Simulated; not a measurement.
# Cs2CdCl4, PBE: a self-consistent calculation at fixed positions

Program: an electronic-structure code (development build), plane waves with its own PAW datasets. The cell matches entry 2310671 of the Crystallography Open Database, at 0.982 times its volume per atom.

## Input

Lengths are in Å, energies in eV and positions fractional. Keys for the starting density, mixing and convergence are left out.

```yaml
crystal:
  lattice:
    - [0.0, 5.227375, 0.0]
    - [5.227375, 0.0, 0.0]
    - [2.613687, 2.613687, -8.38765]
  atoms:
    - { symbol: Cs, position: [0.357, 0.357, 0.286] }
    - { symbol: Cs, position: [0.643, 0.643, 0.714] }
    - { symbol: Cd, position: [0.0, 0.0, 0.0] }
    - { symbol: Cl, position: [0.149, 0.149, 0.702] }
    - { symbol: Cl, position: [0.851, 0.851, 0.298] }
    - { symbol: Cl, position: [0.5, 0.0, 0.0] }
    - { symbol: Cl, position: [0.0, 0.5, 0.0] }
kpoints:
  mp_grid: { grid: [4, 4, 2], shift: [0.0, 0.0, 0.0] }
magnetization:
  spin_polarized: false
scf:
  occupations: { method: fermi_dirac }
  lower_state_search: "off"
hamiltonian:
  pseudopotentials: { kind: paw }
  xc: pbe
basis:
  ecutwfc: 420
```

## Result

- Free energy: -23925.3902 eV per cell, -3417.9129 eV per atom (its zero depends on the PAW datasets)
- Energy extrapolated to zero smearing: -23925.3902 eV per cell
- Valence electrons: 66
- k-points at the start of the run: 14
- Spin: not polarised

Electrons near each atom are the smooth valence density's integral over a sphere (radii in Å: Cs 1.40, Cd 1.40, Cl 1.28). The spheres may overlap, only waves up to 11 Å⁻¹ are summed, and the values aren't ionic charges.

| Atom | Electrons |
|---|---|
| Cs 1 | 6.69 |
| Cs 2 | 6.69 |
| Cd 3 | 18.70 |
| Cl 4 | 6.23 |
| Cl 5 | 6.23 |
| Cl 6 | 6.26 |
| Cl 7 | 6.26 |

Long-wave Fourier components of the smooth valence density, as its integral over the cell times exp(-iG·r), in electrons:

| h k l | d, Å | Re | Im |
|---|---|---|---|
| 0 0 1 | 8.388 | 24.5 | 0.00 |
| 0 1 0 | 4.991 | 16.3 | 0.00 |
| 0 1 1 | 4.991 | 16.3 | 0.00 |
| 1 0 0 | 4.991 | 16.3 | 0.00 |
| 1 0 1 | 4.991 | 16.3 | 0.00 |
| 0 0 2 | 4.194 | 8.65 | 0.00 |
| 0 1 2 | 3.819 | 14.4 | 0.00 |
| 0 1 -1 | 3.819 | 14.4 | 0.00 |
| 1 0 2 | 3.819 | 14.4 | 0.00 |
| 1 0 -1 | 3.819 | 14.4 | 0.00 |
| 1 1 1 | 3.696 | 23.6 | 0.00 |
| 1 -1 0 | 3.696 | 23.6 | 0.00 |
| 1 -1 1 | 3.382 | 1.96 | 0.00 |
| 1 1 0 | 3.382 | 1.96 | 0.00 |

This state isn't known to be the ground state.
